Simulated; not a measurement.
# Cd2Eu2Cu2S2, PBE: a self-consistent calculation at fixed positions

Program: an electronic-structure code (development build), plane waves with its own PAW datasets. The cell is a known structure type with other elements put in, at an estimated volume. It was generated, and needn't be a real material.

## Input

Lengths are in Å, energies in eV and positions fractional. Keys for the starting density, mixing and convergence are left out.

```yaml
crystal:
  lattice:
    - [4.131515, 0.0, 0.0]
    - [0.0, 4.131515, 0.0]
    - [0.0, 0.0, 9.041417]
  atoms:
    - { symbol: Cd, position: [0.25, 0.75, 0.5] }
    - { symbol: Cd, position: [0.75, 0.25, 0.5] }
    - { symbol: Eu, position: [0.25, 0.25, 0.1708] }
    - { symbol: Eu, position: [0.75, 0.75, 0.8292] }
    - { symbol: Cu, position: [0.25, 0.75, 0.0] }
    - { symbol: Cu, position: [0.75, 0.25, 0.0] }
    - { symbol: S, position: [0.25, 0.25, 0.6646] }
    - { symbol: S, position: [0.75, 0.75, 0.3354] }
kpoints:
  mp_grid: { grid: [4, 4, 2], shift: [0.5, 0.5, 0.0] }
magnetization:
  spin_polarized: false
scf:
  occupations: { method: fermi_dirac, width: 0.0289 }
  lower_state_search: "off"
hamiltonian:
  pseudopotentials: { kind: paw }
  xc: pbe
basis:
  ecutwfc: 420
```

## Result

- Free energy: -49081.1504 eV per cell, -6135.1438 eV per atom (its zero depends on the PAW datasets)
- Energy extrapolated to zero smearing: -49081.0577 eV per cell
- Valence electrons: 124
- k-points at the start of the run: 6
- Spin: not polarised

Electrons near each atom are the smooth valence density's integral over a sphere (radii in Å: Cd 1.40, Eu 1.40, Cu 1.40, S 1.32). The spheres may overlap, only waves up to 11 Å⁻¹ are summed, and the values aren't ionic charges.

| Atom | Electrons |
|---|---|
| Cd 1 | 18.95 |
| Cd 2 | 18.95 |
| Eu 3 | 15.06 |
| Eu 4 | 15.06 |
| Cu 5 | 18.77 |
| Cu 6 | 18.77 |
| S 7 | 5.40 |
| S 8 | 5.40 |

Long-wave Fourier components of the smooth valence density, as its integral over the cell times exp(-iG·r), in electrons:

| h k l | d, Å | Re | Im |
|---|---|---|---|
| 0 0 1 | 9.041 | 8.35 | 0.00 |
| 0 0 2 | 4.521 | 48.7 | 0.00 |
| 0 1 1 | 3.758 | -14.0 | 0.00 |
| 0 1 -1 | 3.758 | 14.0 | 0.00 |
| 1 0 1 | 3.758 | -14.0 | 0.00 |
| 1 0 -1 | 3.758 | 14.0 | 0.00 |
| 0 1 2 | 3.050 | -21.2 | 0.00 |
| 0 1 -2 | 3.050 | 21.2 | 0.00 |
| 1 0 2 | 3.050 | -21.2 | 0.00 |
| 1 0 -2 | 3.050 | 21.2 | 0.00 |
| 0 0 3 | 3.014 | -11.9 | 0.00 |
| 1 1 0 | 2.921 | 31.3 | 0.00 |
| 1 -1 0 | 2.921 | -31.3 | 0.00 |
| 1 1 1 | 2.780 | -3.66 | 0.00 |

A later search on this cell and these settings reached a state 6.4 meV per atom lower, so the state above isn't the ground state.
